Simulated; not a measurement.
# Ir3S2Sn2, a composed functional: a self-consistent calculation at fixed positions

Program: an electronic-structure code (development build), plane waves with its own PAW datasets. The cell is a known structure type with other elements put in, at an estimated volume. It was generated, and needn't be a real material.

## Input

Lengths are in Å, energies in eV and positions fractional. Keys for the starting density, mixing and convergence are left out.

```yaml
crystal:
  lattice:
    - [2.733245, 4.734115, 0.0]
    - [-2.733245, 4.734115, 0.0]
    - [0.0, -3.156073, 4.464902]
  atoms:
    - { symbol: Ir, position: [0.0, 0.0, 0.5] }
    - { symbol: Ir, position: [0.5, 0.0, 0.5] }
    - { symbol: Ir, position: [0.0, 0.5, 0.5] }
    - { symbol: S, position: [0.283, 0.283, 0.849] }
    - { symbol: S, position: [0.717, 0.717, 0.151] }
    - { symbol: Sn, position: [0.5, 0.5, 0.5] }
    - { symbol: Sn, position: [0.0, 0.0, 0.0] }
kpoints:
  mp_grid: { grid: [2, 2, 2], shift: [0, 0, 0] }
magnetization:
  spin_polarized: false
scf:
  occupations: { method: methfessel_paxton, width: 0.0409 }
hamiltonian:
  pseudopotentials: { kind: paw }
  xc: { exchange: pbe, correlation: pbe, exx: { coeff: 0.335 } }
basis:
  ecutwfc: 420
```

## Result

The hybrid ran on the mesh above. Its free energy and density were then corrected to a 4×4×4 mesh, by adding the change that a PBE run showed between the two meshes.

- Free energy: -49667.3147 eV per cell, -7095.3307 eV per atom (its zero depends on the PAW datasets)
- Valence electrons: 91
- k-points at the start of the run: 4
- Spin: not polarised

Electrons near each atom are the smooth valence density's integral over a sphere (radii in Å: Ir 1.40, S 1.32, Sn 1.40). The spheres may overlap, only waves up to 11 Å⁻¹ are summed, and the values aren't ionic charges.

| Atom | Electrons |
|---|---|
| Ir 1 | 16.60 |
| Ir 2 | 16.60 |
| Ir 3 | 16.60 |
| S 4 | 5.99 |
| S 5 | 5.99 |
| Sn 6 | 12.34 |
| Sn 7 | 12.34 |

Long-wave Fourier components of the smooth valence density, as its integral over the cell times exp(-iG·r), in electrons:

| h k l | d, Å | Re | Im |
|---|---|---|---|
| 0 0 1 | 4.465 | -34.9 | 0.00 |
| 1 0 0 | 4.463 | 11.5 | 0.00 |
| 0 1 0 | 4.463 | 11.5 | 0.00 |
| 1 1 -1 | 4.463 | 11.5 | 0.00 |
| 0 1 -1 | 3.866 | 0.78 | 0.00 |
| 1 0 -1 | 3.866 | 0.78 | 0.00 |
| 1 1 0 | 3.866 | 0.78 | 0.00 |
| 0 1 1 | 2.734 | 8.74 | 0.00 |
| 1 0 1 | 2.734 | 8.74 | 0.00 |
| 1 1 -2 | 2.734 | 8.74 | 0.00 |
| 1 -1 0 | 2.733 | 10.1 | 0.00 |
| 2 1 -1 | 2.733 | 10.1 | 0.00 |
| 1 2 -1 | 2.733 | 10.1 | 0.00 |
| 1 0 -2 | 2.332 | 4.54 | 0.00 |

This state isn't known to be the ground state.
